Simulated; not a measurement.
# PrBi, PBE: a self-consistent calculation at fixed positions

Program: an electronic-structure code (development build), plane waves with its own PAW datasets. The cell is a known structure type with other elements put in, then strained and with its atoms displaced. It was generated, and needn't be a real material.

## Input

Lengths are in Å, energies in eV and positions fractional. Keys for the starting density, mixing and convergence are left out.

```yaml
crystal:
  lattice:
    - [-0.003331, 3.347138, 3.353116]
    - [3.353941, -0.001587, 3.351372]
    - [3.351864, 3.343317, 0.000491]
  atoms:
    - { symbol: Pr, position: [0.960254, 0.96859, 0.004015] }
    - { symbol: Bi, position: [0.485276, 0.533417, 0.49126] }
kpoints:
  mp_grid: { grid: [5, 5, 5], shift: [0.5, 0.0, 0.5] }
magnetization:
  spin_polarized: false
scf:
  occupations: { method: fermi_dirac }
  lower_state_search: "off"
hamiltonian:
  pseudopotentials: { kind: paw }
  xc: pbe
basis:
  ecutwfc: 420
```

## Result

- Free energy: -19332.0732 eV per cell, -9666.0366 eV per atom (its zero depends on the PAW datasets)
- Energy extrapolated to zero smearing: -19331.8042 eV per cell
- Valence electrons: 28
- k-points at the start of the run: 63
- Spin: not polarised

Electrons near each atom are the smooth valence density's integral over a sphere (radii in Å: Pr 1.40, Bi 1.40). The spheres may overlap, only waves up to 11 Å⁻¹ are summed, and the values aren't ionic charges.

| Atom | Electrons |
|---|---|
| Pr 1 | 10.35 |
| Bi 2 | 13.01 |

Long-wave Fourier components of the smooth valence density, as its integral over the cell times exp(-iG·r), in electrons:

| h k l | d, Å | Re | Im |
|---|---|---|---|
| 1 0 0 | 3.873 | -2.74 | 0.93 |
| 0 1 0 | 3.870 | -2.48 | 3.58 |
| 1 1 1 | 3.868 | -3.20 | 3.72 |
| 0 0 1 | 3.867 | -2.54 | -0.74 |
| 0 1 1 | 3.355 | 15.1 | -0.28 |
| 1 1 0 | 3.352 | 14.6 | 1.72 |
| 1 0 1 | 3.346 | 15.0 | 2.72 |
| 1 0 -1 | 2.372 | 9.39 | 1.25 |
| 1 -1 0 | 2.371 | 9.30 | 1.91 |
| 1 2 1 | 2.371 | 8.64 | 0.66 |
| 2 1 1 | 2.369 | 8.71 | 2.54 |
| 0 1 -1 | 2.367 | 9.23 | -0.66 |
| 1 1 2 | 2.367 | 9.25 | 1.43 |
| 1 -1 -1 | 2.023 | -1.65 | -0.83 |

This state isn't known to be the ground state.
